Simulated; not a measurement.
# O8H4P2Cs2, PBE: a self-consistent calculation at fixed positions

Program: an electronic-structure code (development build), plane waves with its own PAW datasets. The cell is strained, with displaced atoms. It was generated, and needn't be a real material.

## Input

Lengths are in Å, energies in eV and positions fractional. Keys for the starting density, mixing and convergence are left out.

```yaml
crystal:
  lattice:
    - [7.790304, 0.054368, 0.053826]
    - [0.043861, 6.380634, 0.01124]
    - [-1.431697, -0.002027, 4.74735]
  atoms:
    - { symbol: O, position: [0.320371, 0.750015, 0.84171] }
    - { symbol: O, position: [0.672242, 0.252425, 0.152486] }
    - { symbol: H, position: [0.348019, 0.749216, 0.191007] }
    - { symbol: H, position: [0.65335, 0.250837, 0.801909] }
    - { symbol: P, position: [0.238103, 0.755603, 0.530979] }
    - { symbol: P, position: [0.765391, 0.248544, 0.470793] }
    - { symbol: O, position: [0.391642, 0.75003, 0.392101] }
    - { symbol: O, position: [0.613218, 0.247175, 0.616462] }
    - { symbol: H, position: [0.000614, 0.499905, 0.500526] }
    - { symbol: H, position: [0.999948, 0.998082, 0.500533] }
    - { symbol: O, position: [0.129428, 0.55646, 0.423779] }
    - { symbol: O, position: [0.878347, 0.053666, 0.584988] }
    - { symbol: O, position: [0.875911, 0.443217, 0.58676] }
    - { symbol: O, position: [0.131262, 0.943435, 0.419254] }
    - { symbol: Cs, position: [0.264366, 0.248642, 0.031136] }
    - { symbol: Cs, position: [0.738232, 0.751247, 0.97018] }
kpoints:
  mp_grid: { grid: [3, 3, 4], shift: [0.5, 0.0, 0.5] }
magnetization:
  spin_polarized: false
scf:
  occupations: { method: fermi_dirac }
  lower_state_search: "off"
hamiltonian:
  pseudopotentials: { kind: paw }
  xc: pbe
basis:
  ecutwfc: 420
```

## Result

- Free energy: -17464.4476 eV per cell, -1091.5280 eV per atom (its zero depends on the PAW datasets)
- Energy extrapolated to zero smearing: -17464.4476 eV per cell
- Valence electrons: 80
- k-points at the start of the run: 18
- Spin: not polarised

Electrons near each atom are the smooth valence density's integral over a sphere (radii in Å: O 0.95, H 0.66, P 1.39, Cs 1.40). The spheres may overlap, only waves up to 11 Å⁻¹ are summed, and the values aren't ionic charges.

| Atom | Electrons |
|---|---|
| O 1 | 5.92 |
| O 2 | 5.86 |
| H 3 | 1.08 |
| H 4 | 1.30 |
| P 5 | 10.43 |
| P 6 | 9.79 |
| O 7 | 6.09 |
| O 8 | 6.14 |
| H 9 | 0.77 |
| H 10 | 0.79 |
| O 11 | 5.95 |
| O 12 | 5.98 |
| O 13 | 5.95 |
| O 14 | 6.03 |
| Cs 15 | 6.69 |
| Cs 16 | 6.69 |

Long-wave Fourier components of the smooth valence density, as its integral over the cell times exp(-iG·r), in electrons:

| h k l | d, Å | Re | Im |
|---|---|---|---|
| 1 0 0 | 7.473 | 2.32 | -0.40 |
| 0 1 0 | 6.380 | 0.28 | 0.11 |
| 1 1 0 | 4.887 | 18.1 | -0.07 |
| 1 -1 0 | 4.819 | -18.1 | -0.24 |
| 0 0 1 | 4.757 | -16.9 | 0.77 |
| 1 0 -1 | 4.651 | -6.53 | 0.08 |
| 0 1 1 | 3.820 | 0.00 | -0.47 |
| 0 1 -1 | 3.808 | -0.24 | -0.45 |
| 1 1 -1 | 3.769 | -17.2 | 0.09 |
| 1 -1 -1 | 3.749 | 17.5 | 0.09 |
| 2 0 0 | 3.737 | -16.9 | -0.12 |
| 1 0 1 | 3.581 | -16.5 | 1.04 |
| 2 0 -1 | 3.449 | -0.46 | -0.01 |
| 2 1 0 | 3.245 | -9.74 | -0.39 |

This state isn't known to be the ground state.
